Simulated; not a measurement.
# YRh2Si2, HSE06: a self-consistent calculation at fixed positions

Program: an electronic-structure code (development build), plane waves with its own PAW datasets. The cell is a known structure type with other elements put in, at an estimated volume. It was generated, and needn't be a real material.

## Input

Lengths are in Å, energies in eV and positions fractional. Keys for the starting density, mixing and convergence are left out.

```yaml
crystal:
  lattice:
    - [0.0, 4.200145, 0.0]
    - [4.200145, 0.0, 0.0]
    - [2.100073, 2.100073, -4.81955]
  atoms:
    - { symbol: "Y", position: [0.0, 0.0, 0.0] }
    - { symbol: Rh, position: [0.75, 0.25, 0.5] }
    - { symbol: Rh, position: [0.25, 0.75, 0.5] }
    - { symbol: Si, position: [0.375, 0.375, 0.25] }
    - { symbol: Si, position: [0.625, 0.625, 0.75] }
kpoints:
  mp_grid: { grid: [3, 3, 3], shift: [0, 0, 0] }
magnetization:
  spin_polarized: false
scf:
  occupations: { method: fermi_dirac }
hamiltonian:
  pseudopotentials: { kind: paw }
  xc: hse06
basis:
  ecutwfc: 420
```

## Result

The hybrid ran on the mesh above. Its free energy and density were then corrected to a 5×5×4 mesh, by adding the change that a PBE run showed between the two meshes.

- Free energy: -17939.4049 eV per cell, -3587.8810 eV per atom (its zero depends on the PAW datasets)
- Valence electrons: 53
- k-points at the start of the run: 6
- Spin: not polarised

Electrons near each atom are the smooth valence density's integral over a sphere (radii in Å: Y 1.40, Rh 1.40, Si 1.40). The spheres may overlap, only waves up to 11 Å⁻¹ are summed, and the values aren't ionic charges.

| Atom | Electrons |
|---|---|
| Y 1 | 8.75 |
| Rh 2 | 16.54 |
| Rh 3 | 16.54 |
| Si 4 | 3.77 |
| Si 5 | 3.77 |

Long-wave Fourier components of the smooth valence density, as its integral over the cell times exp(-iG·r), in electrons:

| h k l | d, Å | Re | Im |
|---|---|---|---|
| 0 0 1 | 4.820 | -20.3 | 0.00 |
| 0 1 1 | 3.850 | 4.04 | 0.00 |
| 1 0 0 | 3.850 | 4.04 | 0.00 |
| 0 1 0 | 3.850 | 4.04 | 0.00 |
| 1 0 1 | 3.850 | 4.04 | 0.00 |
| 1 1 1 | 2.970 | -14.2 | 0.00 |
| 1 -1 0 | 2.970 | -14.2 | 0.00 |
| 1 0 -1 | 2.552 | 5.01 | 0.00 |
| 0 1 2 | 2.552 | 5.00 | 0.00 |
| 0 1 -1 | 2.552 | 5.01 | 0.00 |
| 1 0 2 | 2.552 | 5.00 | 0.00 |
| 1 1 0 | 2.528 | 22.3 | 0.00 |
| 1 -1 -1 | 2.528 | 22.3 | 0.00 |
| 1 1 2 | 2.528 | 22.3 | 0.00 |

This state isn't known to be the ground state.
